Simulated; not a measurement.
# KCl2CN, HSE06: a self-consistent calculation at fixed positions

Program: an electronic-structure code (development build), plane waves with its own PAW datasets. The system is an isolated atom, molecule or cluster in a periodic box.

## Input

Lengths are in Å, energies in eV and positions fractional. Keys for the starting density, mixing and convergence are left out.

```yaml
crystal:
  lattice:
    - [12.924782, 0.0, 0.0]
    - [0.0, 16.431908, 0.0]
    - [0.0, 0.0, 16.571762]
  atoms:
    - { symbol: K, position: [0.436570601, 0.508958524, 0.518015521] }
    - { symbol: Cl, position: [0.563429399, 0.550612494, 0.659506337] }
    - { symbol: Cl, position: [0.502718348, 0.343391638, 0.467480763] }
    - { symbol: C, position: [0.494868774, 0.61276254, 0.39113881] }
    - { symbol: "N", position: [0.518773381, 0.656608362, 0.340493663] }
kpoints:
  mp_grid: { grid: [1, 1, 1], shift: [0, 0, 0] }
magnetization:
  spin_polarized: false
scf:
  occupations: { method: fermi_dirac }
hamiltonian:
  pseudopotentials: { kind: paw }
  xc: hse06
basis:
  ecutwfc: 420
```

## Result

- Free energy: -4329.2979 eV per cell, -865.8596 eV per atom (its zero depends on the PAW datasets)
- Valence electrons: 32
- k-points at the start of the run: 1
- Spin: not polarised

Electrons near each atom are the smooth valence density's integral over a sphere (radii in Å: K 1.40, Cl 1.28, C 1.06, N 1.02). The spheres may overlap, only waves up to 11 Å⁻¹ are summed, and the values aren't ionic charges.

| Atom | Electrons |
|---|---|
| K 1 | 7.82 |
| Cl 2 | 5.96 |
| Cl 3 | 5.96 |
| C 4 | 4.48 |
| N 5 | 5.21 |

Long-wave Fourier components of the smooth valence density, as its integral over the cell times exp(-iG·r), in electrons:

| h k l | d, Å | Re | Im |
|---|---|---|---|
| 0 0 1 | 16.572 | -24.6 | -1.40 |
| 0 1 0 | 16.432 | -24.6 | 3.65 |
| 1 0 0 | 12.925 | -29.7 | 0.15 |
| 0 1 1 | 11.668 | 21.1 | -1.64 |
| 0 1 -1 | 11.668 | 16.9 | 1.18 |
| 1 0 1 | 10.192 | 21.5 | 3.19 |
| 1 0 -1 | 10.192 | 24.3 | -0.59 |
| 1 1 0 | 10.159 | 21.7 | -3.09 |
| 1 -1 0 | 10.159 | 23.6 | 3.64 |
| 1 1 1 | 8.661 | -17.9 | -0.84 |
| 1 1 -1 | 8.661 | -16.4 | -1.91 |
| 1 -1 1 | 8.661 | -14.2 | -0.47 |
| 1 -1 -1 | 8.661 | -21.6 | -2.84 |
| 0 0 2 | 8.286 | 9.52 | 3.01 |

This state isn't known to be the ground state.
